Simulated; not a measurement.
# Al2As2Te4, a composed functional: a self-consistent calculation at fixed positions

Program: an electronic-structure code (development build), plane waves with its own PAW datasets. The cell is a known structure type with other elements put in, at an estimated volume. It was generated, and needn't be a real material.

## Input

Lengths are in Å, energies in eV and positions fractional. Keys for the starting density, mixing and convergence are left out.

```yaml
crystal:
  lattice:
    - [0.0, 6.388508, 0.0]
    - [6.388508, 0.0, 0.0]
    - [3.194254, 3.194254, -6.00191]
  atoms:
    - { symbol: Al, position: [0.5, 0.5, 0.0] }
    - { symbol: Al, position: [0.25, 0.75, 0.5] }
    - { symbol: As, position: [0.0, 0.0, 0.0] }
    - { symbol: As, position: [0.75, 0.25, 0.5] }
    - { symbol: Te, position: [0.375, 0.385, 0.75] }
    - { symbol: Te, position: [0.615, 0.125, 0.25] }
    - { symbol: Te, position: [0.875, 0.865, 0.75] }
    - { symbol: Te, position: [0.135, 0.625, 0.25] }
kpoints:
  mp_grid: { grid: [2, 2, 2], shift: [0, 0, 0] }
magnetization:
  spin_polarized: false
scf:
  occupations: { method: fermi_dirac }
hamiltonian:
  pseudopotentials: { kind: paw }
  xc: { preset: r2scan0, exx: 0.398 }
basis:
  ecutwfc: 500
```

## Result

The hybrid ran on the mesh above. Its free energy and density were then corrected to a 3×3×3 mesh, by adding the change that an r2SCAN run showed between the two meshes.

- Free energy: -38782.3916 eV per cell, -4847.7989 eV per atom (its zero depends on the PAW datasets)
- Valence electrons: 100
- k-points at the start of the run: 4
- Spin: not polarised

Electrons near each atom are the smooth valence density's integral over a sphere (radii in Å: Al 1.40, As 1.40, Te 1.40). The spheres may overlap, only waves up to 11 Å⁻¹ are summed, and the values aren't ionic charges.

| Atom | Electrons |
|---|---|
| Al 1 | 1.97 |
| Al 2 | 1.97 |
| As 3 | 13.88 |
| As 4 | 13.88 |
| Te 5 | 14.14 |
| Te 6 | 14.14 |
| Te 7 | 14.14 |
| Te 8 | 14.14 |

Long-wave Fourier components of the smooth valence density, as its integral over the cell times exp(-iG·r), in electrons:

| h k l | d, Å | Re | Im |
|---|---|---|---|
| 0 1 0 | 5.640 | 10.1 | -10.1 |
| 0 1 1 | 5.640 | 10.1 | 10.1 |
| 1 0 0 | 5.640 | 10.1 | 10.1 |
| 1 0 1 | 5.640 | 10.1 | -10.1 |
| 1 1 0 | 3.609 | 23.9 | 43.1 |
| 1 1 2 | 3.609 | 23.9 | -43.1 |
| 1 -1 1 | 3.609 | 23.9 | 43.1 |
| 1 -1 -1 | 3.609 | 23.9 | -43.1 |
| 0 1 2 | 3.391 | 11.0 | -11.0 |
| 0 1 -1 | 3.391 | 11.0 | 11.0 |
| 1 0 2 | 3.391 | 11.0 | 11.0 |
| 1 0 -1 | 3.391 | 11.0 | -11.0 |
| 0 2 1 | 3.194 | -17.4 | 0.00 |
| 2 0 1 | 3.194 | -17.4 | 0.00 |

This state isn't known to be the ground state.
